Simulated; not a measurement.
# PbF3Cs, HSE06: a self-consistent calculation at fixed positions

Program: an electronic-structure code (development build), plane waves with its own PAW datasets. The cell is strained, with displaced atoms. It was generated, and needn't be a real material.

## Input

Lengths are in Å, energies in eV and positions fractional. Keys for the starting density, mixing and convergence are left out.

```yaml
crystal:
  lattice:
    - [4.87502, 0.011683, -0.006679]
    - [0.011683, 4.894084, -0.020491]
    - [-0.006679, -0.020491, 4.832227]
  atoms:
    - { symbol: Pb, position: [0.00754, 0.006951, 0.016266] }
    - { symbol: F, position: [0.498626, 0.979654, 0.011724] }
    - { symbol: F, position: [0.989963, 0.497593, 0.985092] }
    - { symbol: F, position: [0.986618, 0.974252, 0.496229] }
    - { symbol: Cs, position: [0.506497, 0.50327, 0.490072] }
kpoints:
  mp_grid: { grid: [2, 2, 2], shift: [0, 0, 0] }
magnetization:
  spin_polarized: false
scf:
  occupations: { method: fermi_dirac }
hamiltonian:
  pseudopotentials: { kind: paw }
  xc: hse06
basis:
  ecutwfc: 420
```

## Result

The hybrid ran on the mesh above. Its free energy and density were then corrected to a 4×4×4 mesh, by adding the change that a PBE run showed between the two meshes.

- Free energy: -20014.2267 eV per cell, -4002.8453 eV per atom (its zero depends on the PAW datasets)
- Valence electrons: 44
- k-points at the start of the run: 8
- Spin: not polarised

Electrons near each atom are the smooth valence density's integral over a sphere (radii in Å: Pb 1.40, F 0.96, Cs 1.40). The spheres may overlap, only waves up to 11 Å⁻¹ are summed, and the values aren't ionic charges.

| Atom | Electrons |
|---|---|
| Pb 1 | 11.79 |
| F 2 | 6.71 |
| F 3 | 6.71 |
| F 4 | 6.71 |
| Cs 5 | 6.68 |

Long-wave Fourier components of the smooth valence density, as the integral over the cell of the density times exp(-iG·r), in electrons:

| h k l | d, Å | Re | Im |
|---|---|---|---|
| 0 1 0 | 4.894 | 11.3 | 1.47 |
| 1 0 0 | 4.875 | 11.4 | 0.66 |
| 0 0 1 | 4.832 | 11.3 | -1.42 |
| 1 1 0 | 3.462 | 6.21 | -0.83 |
| 0 1 -1 | 3.453 | 6.26 | 1.00 |
| 1 -1 0 | 3.446 | 6.34 | -0.14 |
| 1 0 -1 | 3.437 | 6.29 | -0.98 |
| 1 0 1 | 3.427 | 6.15 | -0.47 |
| 0 1 1 | 3.424 | 6.30 | -2.48 |
| 1 1 -1 | 2.825 | -11.5 | -1.85 |
| 1 -1 1 | 2.811 | -11.6 | -0.27 |
| 1 1 1 | 2.804 | -11.5 | -4.03 |
| 1 -1 -1 | 2.800 | -11.6 | 1.93 |
| 0 2 0 | 2.447 | 21.9 | 2.31 |

This state isn't known to be the ground state.
